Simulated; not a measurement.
# GdCuGa3, a composed functional: a self-consistent calculation at fixed positions

Program: an electronic-structure code (development build), plane waves with its own PAW datasets. The cell matches entry 4344617 of the Crystallography Open Database, at 1.018 times its volume per atom.

## Input

Lengths are in Å, energies in eV and positions fractional. Keys for the starting density, mixing and convergence are left out.

```yaml
crystal:
  lattice:
    - [-2.0721435, 2.0721435, 5.2986807]
    - [2.0721435, -2.0721435, 5.2986807]
    - [2.0721435, 2.0721435, -5.2986807]
  atoms:
    - { symbol: Gd, position: [0.11609, 0.11609, 0.0], spin: 7.0 }
    - { symbol: Cu, position: [0.5141, 0.5141, 0.0], spin: 1.0 }
    - { symbol: Ga, position: [0.86627, 0.36627, 0.5] }
    - { symbol: Ga, position: [0.36627, 0.86627, 0.5] }
    - { symbol: Ga, position: [0.7359, 0.7359, 0.0] }
kpoints:
  mp_grid: { grid: [3, 3, 4], shift: [0, 0, 0] }
magnetization:
  spin_polarized: true
scf:
  occupations: { method: fermi_dirac }
hamiltonian:
  pseudopotentials: { kind: paw }
  xc:
    exchange: hjs_pbesol
    correlation: pbesol
    exx: { coeff: 0.209, omega: 0.166 }
basis:
  ecutwfc: 420
```

## Result

The hybrid ran on the mesh above. Its free energy and density were then corrected to a 5×5×6 mesh, by adding the change that a PBEsol run showed between the two meshes.

- Free energy: -27111.5078 eV per cell, -5422.3016 eV per atom (its zero depends on the PAW datasets)
- Valence electrons: 76
- k-points at the start of the run: 14
- Spin: collinear
- Total spin moment of the cell: about 7.2 μB

Electrons near each atom are the smooth valence density's integral over a sphere (radii in Å: Gd 1.40, Cu 1.40, Ga 1.40). The spheres may overlap, only waves up to 11 Å⁻¹ are summed, and the values aren't ionic charges. The spin moments are the program's own, from other spheres that don't overlap.

| Atom | Electrons | Spin moment, μB |
|---|---|---|
| Gd 1 | 15.60 | 7.09 |
| Cu 2 | 18.81 | -0.01 |
| Ga 3 | 12.25 | -0.01 |
| Ga 4 | 12.25 | -0.01 |
| Ga 5 | 12.47 | -0.02 |

Long-wave Fourier components of the smooth valence density, as its integral over the cell times exp(-iG·r), in electrons:

| h k l | d, Å | Re | Im |
|---|---|---|---|
| 1 1 -1 | 5.299 | 5.05 | 2.98 |
| 0 1 0 | 3.860 | -7.69 | 3.39 |
| 0 1 -1 | 3.860 | -7.69 | 3.39 |
| 1 0 0 | 3.860 | -7.69 | 3.39 |
| 1 0 -1 | 3.860 | -7.69 | 3.39 |
| 0 0 1 | 2.930 | 15.5 | 0.00 |
| 1 -1 0 | 2.930 | 15.5 | 0.00 |
| 1 2 -2 | 2.688 | -16.5 | -12.2 |
| 1 2 -1 | 2.688 | -16.5 | -12.2 |
| 2 1 -2 | 2.688 | -16.5 | -12.2 |
| 2 1 -1 | 2.688 | -16.5 | -12.2 |
| 2 2 -2 | 2.649 | -4.60 | -7.56 |
| 0 2 -1 | 2.564 | 7.88 | -29.1 |
| 1 1 0 | 2.564 | 7.88 | -29.1 |

This state isn't known to be the ground state.
